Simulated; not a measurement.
# Zr4O4S4, PBE: a self-consistent calculation at fixed positions

Program: an electronic-structure code (development build), plane waves with its own PAW datasets. The cell is a slab in vacuum. It was generated, and needn't be a real material.

## Input

Lengths are in Å, energies in eV and positions fractional. Keys for the starting density, mixing and convergence are left out.

```yaml
crystal:
  lattice:
    - [8.224402, 0.0, 0.0]
    - [-0.0487, -5.787043, 0.0]
    - [0.0, 0.0, 19.91226803]
  atoms:
    - { symbol: Zr, position: [0.867, 0.296833, 0.57237848] }
    - { symbol: Zr, position: [0.130858, 0.810809, 0.42789646] }
    - { symbol: Zr, position: [0.683796, 0.711636, 0.44896726] }
    - { symbol: Zr, position: [0.313084, 0.201091, 0.55064369] }
    - { symbol: O, position: [0.849927, 0.947467, 0.42687252] }
    - { symbol: O, position: [0.139118, 0.417218, 0.57312748] }
    - { symbol: O, position: [0.304696, 0.063545, 0.44343477] }
    - { symbol: O, position: [0.696696, 0.56158, 0.55129695] }
    - { symbol: S, position: [0.362467, 0.584842, 0.47396688] }
    - { symbol: S, position: [0.638414, 0.079377, 0.52403503] }
    - { symbol: S, position: [0.948649, 0.455636, 0.45530926] }
    - { symbol: S, position: [0.026462, 0.934571, 0.55289758] }
kpoints:
  mp_grid: { grid: [3, 3, 1], shift: [0.5, 0.5, 0.0] }
magnetization:
  spin_polarized: false
scf:
  occupations: { method: fermi_dirac, width: 0.1349 }
  lower_state_search: "off"
hamiltonian:
  pseudopotentials: { kind: paw }
  xc: pbe
efield:
  axis: 3
  dipole_correction: true
basis:
  ecutwfc: 420
```

## Result

- Free energy: -22621.1155 eV per cell, -1885.0930 eV per atom (its zero depends on the PAW datasets)
- Energy extrapolated to zero smearing: -22621.1088 eV per cell
- Valence electrons: 96
- k-points at the start of the run: 5
- Spin: not polarised

Electrons near each atom are the smooth valence density's integral over a sphere (radii in Å: Zr 1.40, O 0.95, S 1.32). The spheres may overlap, only waves up to 11 Å⁻¹ are summed, and the values aren't ionic charges.

| Atom | Electrons |
|---|---|
| Zr 1 | 9.99 |
| Zr 2 | 9.93 |
| Zr 3 | 10.03 |
| Zr 4 | 9.94 |
| O 5 | 5.58 |
| O 6 | 5.61 |
| O 7 | 5.56 |
| O 8 | 5.56 |
| S 9 | 5.33 |
| S 10 | 5.36 |
| S 11 | 5.36 |
| S 12 | 5.31 |

Long-wave Fourier components of the smooth valence density, as the integral over the cell of the density times exp(-iG·r), in electrons:

| h k l | d, Å | Re | Im |
|---|---|---|---|
| 0 0 1 | 19.912 | -88.4 | 0.02 |
| 0 0 2 | 9.956 | 67.8 | -0.01 |
| 1 0 0 | 8.224 | 12.8 | 1.17 |
| 1 0 1 | 7.601 | -11.4 | -0.53 |
| 1 0 -1 | 7.601 | -9.93 | -1.78 |
| 0 0 3 | 6.637 | -39.7 | -0.03 |
| 1 0 2 | 6.341 | 6.35 | 0.06 |
| 1 0 -2 | 6.341 | 3.82 | 2.17 |
| 0 1 0 | 5.787 | 1.64 | -0.38 |
| 0 1 1 | 5.557 | 11.7 | -4.80 |
| 0 1 -1 | 5.557 | -14.4 | 5.39 |
| 1 0 3 | 5.165 | 0.65 | 0.13 |
| 1 0 -3 | 5.165 | 3.52 | -2.21 |
| 0 1 2 | 5.003 | -22.4 | 8.71 |

This state isn't known to be the ground state.
